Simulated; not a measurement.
# Yb4Rh4Al4, r2SCAN: a self-consistent calculation at fixed positions

Program: an electronic-structure code (development build), plane waves with its own PAW datasets. The cell is strained, with displaced atoms. It was generated, and needn't be a real material.

## Input

Lengths are in Å, energies in eV and positions fractional. Keys for the starting density, mixing and convergence are left out.

```yaml
crystal:
  lattice:
    - [6.531798, -0.009247, 0.009139]
    - [-0.005643, 4.069569, -0.05368]
    - [0.010669, -0.10269, 7.853664]
  atoms:
    - { symbol: Yb, position: [0.030315, 0.23551, 0.668651] }
    - { symbol: Yb, position: [0.457908, 0.754885, 0.165848] }
    - { symbol: Yb, position: [0.53753, 0.224677, 0.828487] }
    - { symbol: Yb, position: [0.97669, 0.754144, 0.322255] }
    - { symbol: Rh, position: [0.262361, 0.258791, 0.385835] }
    - { symbol: Rh, position: [0.237909, 0.771818, 0.889072] }
    - { symbol: Rh, position: [0.761221, 0.294919, 0.121438] }
    - { symbol: Rh, position: [0.767192, 0.737844, 0.633945] }
    - { symbol: Al, position: [0.152398, 0.251072, 0.056187] }
    - { symbol: Al, position: [0.367353, 0.727218, 0.557633] }
    - { symbol: Al, position: [0.647945, 0.272793, 0.435933] }
    - { symbol: Al, position: [0.868846, 0.763968, 0.93284] }
kpoints:
  mp_grid: { grid: [3, 5, 3], shift: [0.5, 0.5, 0.0] }
magnetization:
  spin_polarized: false
scf:
  occupations: { method: fermi_dirac }
  lower_state_search: standard
hamiltonian:
  pseudopotentials: { kind: paw }
  xc: r2scan
basis:
  ecutwfc: 500
```

## Result

- Free energy: -83055.2948 eV per cell, -6921.2746 eV per atom (its zero depends on the PAW datasets)
- Energy extrapolated to zero smearing: -83055.0504 eV per cell
- Valence electrons: 176
- k-points at the start of the run: 23
- Spin: not polarised

Electrons near each atom are the smooth valence density's integral over a sphere (radii in Å: Yb 1.40, Rh 1.40, Al 1.40). The spheres may overlap, only waves up to 11 Å⁻¹ are summed, and the values aren't ionic charges.

| Atom | Electrons |
|---|---|
| Yb 1 | 22.31 |
| Yb 2 | 22.28 |
| Yb 3 | 22.24 |
| Yb 4 | 22.24 |
| Rh 5 | 16.59 |
| Rh 6 | 16.65 |
| Rh 7 | 16.54 |
| Rh 8 | 16.60 |
| Al 9 | 2.44 |
| Al 10 | 2.32 |
| Al 11 | 2.30 |
| Al 12 | 2.47 |

Long-wave Fourier components of the smooth valence density, as its integral over the cell times exp(-iG·r), in electrons:

| h k l | d, Å | Re | Im |
|---|---|---|---|
| 0 0 1 | 7.852 | 2.23 | 0.48 |
| 1 0 0 | 6.532 | 3.43 | -1.64 |
| 1 0 1 | 5.028 | -36.6 | 1.44 |
| 1 0 -1 | 5.015 | -29.0 | -0.33 |
| 0 1 0 | 4.069 | 1.95 | 0.67 |
| 0 0 2 | 3.926 | -34.5 | -1.98 |
| 0 1 -1 | 3.652 | -27.8 | -2.94 |
| 0 1 1 | 3.574 | 29.6 | 9.72 |
| 1 -1 0 | 3.458 | -3.44 | -7.39 |
| 1 1 0 | 3.449 | 1.11 | -2.46 |
| 1 0 2 | 3.369 | 30.6 | -6.98 |
| 1 0 -2 | 3.361 | -34.6 | -1.99 |
| 2 0 0 | 3.266 | 16.6 | 3.67 |
| 1 -1 1 | 3.192 | -40.0 | -0.45 |

This state isn't known to be the ground state.
